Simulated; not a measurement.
# FeO3Sr, r2SCAN +U: a self-consistent calculation at fixed positions

Program: an electronic-structure code (development build), plane waves with its own PAW datasets. The cell is a known structure type with other elements put in, at an estimated volume. It was generated, and needn't be a real material.

## Input

Lengths are in Å, energies in eV and positions fractional. Keys for the starting density, mixing and convergence are left out.

```yaml
crystal:
  lattice:
    - [3.97430903, 0.0, 0.0]
    - [0.0, 3.97430903, 0.0]
    - [0.0, 0.0, 3.97430903]
  atoms:
    - { symbol: Fe, position: [0.0, 0.0, 0.0], spin: 4.0 }
    - { symbol: O, position: [0.5, 0.0, 0.0] }
    - { symbol: O, position: [0.0, 0.5, 0.0] }
    - { symbol: O, position: [0.0, 0.0, 0.5] }
    - { symbol: Sr, position: [0.5, 0.5, 0.5] }
kpoints:
  mp_grid: { grid: [5, 5, 5], shift: [0.0, 0.0, 0.0] }
magnetization:
  spin_polarized: true
scf:
  occupations: { method: fermi_dirac }
hamiltonian:
  pseudopotentials: { kind: paw }
  xc: r2scan
  hubbard:
    projectors: all-electron-ortho-atomic
    sites: [{ species: Fe, l: d, u_eff: 6.28 }]
basis:
  ecutwfc: 500
```

## Result

- Free energy: -9747.1096 eV per cell, -1949.4219 eV per atom (its zero depends on the PAW datasets)
- Energy extrapolated to zero smearing: -9747.0732 eV per cell
- Valence electrons: 44
- k-points at the start of the run: 10
- Spin: collinear
- Total spin moment of the cell: about 4.6 μB

Electrons near each atom are the smooth valence density's integral over a sphere (radii in Å: Fe 1.40, O 0.95, Sr 1.40). The spheres may overlap, only waves up to 11 Å⁻¹ are summed, and the values aren't ionic charges. The spin moments are the program's own, from other spheres that don't overlap.

| Atom | Electrons | Spin moment, μB |
|---|---|---|
| Fe 1 | 15.84 | 3.96 |
| O 2 | 5.68 | 0.09 |
| O 3 | 5.68 | 0.09 |
| O 4 | 5.68 | 0.09 |
| Sr 5 | 8.00 | 0.00 |

Eigenvalues of the Hubbard occupation matrices (spin up; spin down):

- Fe 1 3d: 0.95 0.95 1.00 1.00 1.00; 0.10 0.10 0.10 0.23 0.23

Long-wave Fourier components of the smooth valence density, as its integral over the cell times exp(-iG·r), in electrons:

| h k l | d, Å | Re | Im |
|---|---|---|---|
| 0 0 1 | 3.974 | 11.6 | 0.00 |
| 0 1 0 | 3.974 | 11.6 | 0.00 |
| 1 0 0 | 3.974 | 11.6 | 0.00 |
| 0 1 1 | 2.810 | 10.6 | 0.00 |
| 0 1 -1 | 2.810 | 10.6 | 0.00 |
| 1 0 1 | 2.810 | 10.6 | 0.00 |
| 1 0 -1 | 2.810 | 10.6 | 0.00 |
| 1 1 0 | 2.810 | 10.6 | 0.00 |
| 1 -1 0 | 2.810 | 10.6 | 0.00 |
| 1 1 1 | 2.295 | -4.60 | 0.00 |
| 1 1 -1 | 2.295 | -4.60 | 0.00 |
| 1 -1 1 | 2.295 | -4.60 | 0.00 |
| 1 -1 -1 | 2.295 | -4.60 | 0.00 |
| 0 0 2 | 1.987 | 19.5 | 0.00 |

This state isn't known to be the ground state.
